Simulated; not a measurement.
# Co2F4, r2SCAN: a self-consistent calculation at fixed positions

Program: an electronic-structure code (development build), plane waves with its own PAW datasets. The cell is a slab in vacuum. It was generated, and needn't be a real material.

## Input

Lengths are in Å, energies in eV and positions fractional. Keys for the starting density, mixing and convergence are left out.

```yaml
crystal:
  lattice:
    - [4.572385, 0.0, 0.0]
    - [0.172741, 4.664756, 0.0]
    - [0.0, 0.0, 18.55982883]
  atoms:
    - { symbol: Co, position: [0.009596, 0.993955, 0.45879889], spin: 3.0 }
    - { symbol: Co, position: [0.533111, 0.489688, 0.54202164], spin: 3.0 }
    - { symbol: F, position: [0.304562, 0.314927, 0.46098846] }
    - { symbol: F, position: [0.221355, 0.792091, 0.53733574] }
    - { symbol: F, position: [0.703451, 0.707868, 0.45797836] }
    - { symbol: F, position: [0.812449, 0.192577, 0.53983509] }
kpoints:
  mp_grid: { grid: [4, 4, 1], shift: [0.0, 0.5, 0.0] }
magnetization:
  spin_polarized: true
scf:
  occupations: { method: fermi_dirac }
hamiltonian:
  pseudopotentials: { kind: paw }
  xc: r2scan
efield:
  axis: 3
  dipole_correction: true
basis:
  ecutwfc: 500
```

## Result

- Free energy: -13500.9022 eV per cell, -2250.1504 eV per atom (its zero depends on the PAW datasets)
- Energy extrapolated to zero smearing: -13500.9020 eV per cell
- Valence electrons: 62
- k-points at the start of the run: 8
- Spin: collinear
- Total spin moment of the cell: about 6.0 μB

Electrons near each atom are the smooth valence density's integral over a sphere (radii in Å: Co 1.39, F 0.96). The spheres may overlap, only waves up to 11 Å⁻¹ are summed, and the values aren't ionic charges. The spin moments are the program's own, from other spheres that don't overlap.

| Atom | Electrons | Spin moment, μB |
|---|---|---|
| Co 1 | 16.21 | 2.53 |
| Co 2 | 16.39 | 2.43 |
| F 3 | 6.71 | 0.09 |
| F 4 | 6.74 | 0.08 |
| F 5 | 6.72 | 0.09 |
| F 6 | 6.76 | 0.10 |

Long-wave Fourier components of the smooth valence density, as the integral over the cell of the density times exp(-iG·r), in electrons:

| h k l | d, Å | Re | Im |
|---|---|---|---|
| 0 0 1 | 18.560 | -59.5 | -0.09 |
| 0 0 2 | 9.280 | 52.4 | 0.16 |
| 0 0 3 | 6.187 | -41.6 | -0.20 |
| 0 1 0 | 4.665 | -0.28 | 0.12 |
| 0 0 4 | 4.640 | 28.6 | 0.19 |
| 1 0 0 | 4.569 | -0.16 | 1.78 |
| 0 1 1 | 4.524 | 0.85 | -5.37 |
| 0 1 -1 | 4.524 | -0.36 | 5.14 |
| 1 0 1 | 4.437 | -0.71 | -6.93 |
| 1 0 -1 | 4.437 | 0.95 | 3.63 |
| 0 1 2 | 4.168 | -1.25 | 10.0 |
| 0 1 -2 | 4.168 | 1.00 | -9.88 |
| 1 0 2 | 4.099 | 1.55 | 11.3 |
| 1 0 -2 | 4.099 | -1.61 | -8.73 |

This state isn't known to be the ground state.
